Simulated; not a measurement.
# NdRh3B2, a composed functional: a self-consistent calculation at fixed positions

Program: an electronic-structure code (development build), plane waves with its own PAW datasets. The cell is disordered. It was generated, and needn't be a real material.

## Input

Lengths are in Å, energies in eV and positions fractional. Keys for the starting density, mixing and convergence are left out.

```yaml
crystal:
  lattice:
    - [3.749975, -0.627796, -0.519373]
    - [0.858219, 5.043824, 0.552812]
    - [-0.205483, -0.134145, 4.612281]
  atoms:
    - { symbol: Nd, position: [0.512242, 0.602659, 0.646659] }
    - { symbol: Rh, position: [0.192915, 0.10853, 0.531039] }
    - { symbol: Rh, position: [0.087066, 0.337764, 0.024504] }
    - { symbol: Rh, position: [0.239468, 0.861626, 0.08751] }
    - { symbol: B, position: [0.75632, 0.674408, 0.177232] }
    - { symbol: B, position: [0.781933, 0.031917, 0.794694] }
kpoints:
  mp_grid: { grid: [5, 4, 4], shift: [0.5, 0.0, 0.0] }
magnetization:
  spin_polarized: false
scf:
  occupations: { method: fermi_dirac }
  lower_state_search: standard
hamiltonian:
  pseudopotentials: { kind: paw }
  xc: { exchange: r2scan, correlation: pbe }
basis:
  ecutwfc: 500
```

## Result

- Free energy: -26898.7241 eV per cell, -4483.1207 eV per atom (its zero depends on the PAW datasets)
- Energy extrapolated to zero smearing: -26898.5471 eV per cell
- Valence electrons: 71
- k-points at the start of the run: 42
- Spin: not polarised

Electrons near each atom are the smooth valence density's integral over a sphere (radii in Å: Nd 1.40, Rh 1.40, B 1.15). The spheres may overlap, only waves up to 11 Å⁻¹ are summed, and the values aren't ionic charges.

| Atom | Electrons |
|---|---|
| Nd 1 | 11.79 |
| Rh 2 | 16.45 |
| Rh 3 | 16.49 |
| Rh 4 | 16.68 |
| B 5 | 2.74 |
| B 6 | 2.79 |

Long-wave Fourier components of the smooth valence density, as its integral over the cell times exp(-iG·r), in electrons:

| h k l | d, Å | Re | Im |
|---|---|---|---|
| 0 1 0 | 5.133 | 5.74 | -2.46 |
| 0 0 1 | 4.537 | 7.48 | 1.25 |
| 1 0 0 | 3.779 | 8.01 | -26.5 |
| 0 1 1 | 3.525 | -2.34 | -1.11 |
| 0 1 -1 | 3.287 | -7.47 | 6.49 |
| 1 0 -1 | 3.188 | 15.8 | 2.18 |
| 1 1 0 | 3.044 | -0.07 | -25.4 |
| 1 -1 0 | 3.042 | 8.25 | 2.14 |
| 1 -1 -1 | 2.770 | -11.9 | -1.42 |
| 1 0 1 | 2.684 | 4.51 | -8.94 |
| 1 1 -1 | 2.651 | -1.28 | 0.85 |
| 0 2 0 | 2.567 | -2.18 | 2.21 |
| 1 1 1 | 2.420 | -1.51 | 2.44 |
| 1 -1 1 | 2.338 | -18.0 | 12.9 |

This state isn't known to be the ground state.
